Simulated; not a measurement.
# Ge2Tl2Sr, a composed functional: a self-consistent calculation at fixed positions

Program: an electronic-structure code (development build), plane waves with its own PAW datasets. The cell is a known structure type with other elements put in, at an estimated volume. It was generated, and needn't be a real material.

## Input

Lengths are in Å, energies in eV and positions fractional. Keys for the starting density, mixing and convergence are left out.

```yaml
crystal:
  lattice:
    - [0.0, 4.762798, 0.0]
    - [4.762798, 0.0, 0.0]
    - [2.381399, 2.381399, -5.806332]
  atoms:
    - { symbol: Ge, position: [0.386, 0.386, 0.228] }
    - { symbol: Ge, position: [0.614, 0.614, 0.772] }
    - { symbol: Tl, position: [0.75, 0.25, 0.5] }
    - { symbol: Tl, position: [0.25, 0.75, 0.5] }
    - { symbol: Sr, position: [0.0, 0.0, 0.0] }
kpoints:
  mp_grid: { grid: [3, 3, 2], shift: [0, 0, 0] }
magnetization:
  spin_polarized: false
scf:
  occupations: { method: fermi_dirac }
hamiltonian:
  pseudopotentials: { kind: paw }
  xc:
    exchange: pbe
    correlation: pbe
    exx: { coeff: 0.116, omega: 0.118 }
basis:
  ecutwfc: 420
```

## Result

The hybrid ran on the mesh above. Its free energy and density were then corrected to a 4×4×3 mesh, by adding the change that a PBE run showed between the two meshes.

- Free energy: -35028.0375 eV per cell, -7005.6075 eV per atom (its zero depends on the PAW datasets)
- Valence electrons: 64
- k-points at the start of the run: 8
- Spin: not polarised

Electrons near each atom are the smooth valence density's integral over a sphere (radii in Å: Ge 1.40, Tl 1.40, Sr 1.40). The spheres may overlap, only waves up to 11 Å⁻¹ are summed, and the values aren't ionic charges.

| Atom | Electrons |
|---|---|
| Ge 1 | 12.89 |
| Ge 2 | 12.89 |
| Tl 3 | 11.36 |
| Tl 4 | 11.36 |
| Sr 5 | 8.01 |

Long-wave Fourier components of the smooth valence density, as its integral over the cell times exp(-iG·r), in electrons:

| h k l | d, Å | Re | Im |
|---|---|---|---|
| 0 0 1 | 5.806 | -10.4 | 0.00 |
| 0 1 0 | 4.407 | -10.9 | 0.00 |
| 0 1 1 | 4.407 | -10.9 | 0.00 |
| 1 0 0 | 4.407 | -10.9 | 0.00 |
| 1 0 1 | 4.407 | -10.9 | 0.00 |
| 1 1 1 | 3.368 | 10.2 | 0.00 |
| 1 -1 0 | 3.368 | 10.2 | 0.00 |
| 0 1 2 | 3.004 | 15.2 | 0.00 |
| 0 1 -1 | 3.004 | 15.2 | 0.00 |
| 1 0 2 | 3.004 | 15.2 | 0.00 |
| 1 0 -1 | 3.004 | 15.2 | 0.00 |
| 1 1 0 | 2.913 | 20.4 | 0.00 |
| 1 1 2 | 2.913 | 20.4 | 0.00 |
| 1 -1 1 | 2.913 | 20.4 | 0.00 |

This state isn't known to be the ground state.
